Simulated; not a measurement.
# F6MnRb2Na, r2SCAN: a self-consistent calculation at fixed positions

Program: an electronic-structure code (development build), plane waves with its own PAW datasets. The cell is strained, with displaced atoms. It was generated, and needn't be a real material. It carries a charge of -2 e.

## Input

Lengths are in Å, energies in eV and positions fractional. Keys for the starting density, mixing and convergence are left out.

```yaml
crystal:
  lattice:
    - [0.141994, 5.803256, 0.025014]
    - [6.06368, 0.141994, -0.177052]
    - [3.232446, 2.954314, -4.395871]
  atoms:
    - { symbol: F, position: [0.230921, 0.247284, 0.511552] }
    - { symbol: F, position: [0.753463, 0.754291, 0.486205] }
    - { symbol: Mn, position: [0.029759, 0.015857, 0.955267] }
    - { symbol: Rb, position: [0.719801, 0.236918, 0.546247] }
    - { symbol: Rb, position: [0.228306, 0.76002, 0.519118] }
    - { symbol: F, position: [0.241639, 0.230435, 0.968157] }
    - { symbol: F, position: [0.221364, 0.805139, 0.000653] }
    - { symbol: F, position: [0.762564, 0.772391, 0.99786] }
    - { symbol: F, position: [0.805151, 0.185398, 0.03272] }
    - { symbol: Na, position: [0.507949, 0.500699, 0.020002] }
kpoints:
  mp_grid: { grid: [4, 4, 4], shift: [0.5, 0.5, 0.5] }
magnetization:
  spin_polarized: false
scf:
  occupations: { method: fermi_dirac }
  lower_state_search: "off"
hamiltonian:
  pseudopotentials: { kind: paw }
  xc: r2scan
total_charge: -2
basis:
  ecutwfc: 500
```

## Result

- Free energy: -16798.4561 eV per cell, -1679.8456 eV per atom (its zero depends on the PAW datasets)
- Energy extrapolated to zero smearing: -16798.3738 eV per cell
- Valence electrons: 86
- k-points at the start of the run: 32
- Spin: not polarised

Electrons near each atom are the smooth valence density's integral over a sphere (radii in Å: F 0.96, Mn 1.40, Rb 1.40, Na 1.40). The spheres may overlap, only waves up to 11 Å⁻¹ are summed, and the values aren't ionic charges.

| Atom | Electrons |
|---|---|
| F 1 | 6.80 |
| F 2 | 6.75 |
| Mn 3 | 17.10 |
| Rb 4 | 7.55 |
| Rb 5 | 7.53 |
| F 6 | 6.80 |
| F 7 | 6.93 |
| F 8 | 6.78 |
| F 9 | 6.90 |
| Na 10 | 8.53 |

Long-wave Fourier components of the smooth valence density, as the integral over the cell of the density times exp(-iG·r), in electrons:

| h k l | d, Å | Re | Im |
|---|---|---|---|
| 0 1 1 | 5.098 | 12.4 | 3.33 |
| 1 0 0 | 4.836 | 9.67 | -2.25 |
| 0 1 0 | 4.821 | 12.7 | -1.11 |
| 1 0 1 | 4.789 | 11.1 | 1.89 |
| 0 0 1 | 4.314 | 20.3 | 4.89 |
| 1 1 1 | 4.291 | 21.0 | -3.38 |
| 1 -1 0 | 4.089 | 23.3 | -1.36 |
| 1 1 2 | 3.096 | 14.4 | -6.67 |
| 1 -1 -1 | 3.041 | 14.8 | -2.03 |
| 0 2 1 | 3.025 | 17.3 | -2.14 |
| 1 1 0 | 2.991 | 13.9 | -2.79 |
| 1 -1 1 | 2.899 | 16.5 | 2.71 |
| 2 0 1 | 2.899 | 16.3 | 1.21 |
| 0 1 2 | 2.660 | 5.55 | 6.63 |

This state isn't known to be the ground state. Spin polarisation was switched off, and a magnetic state may lie much lower.
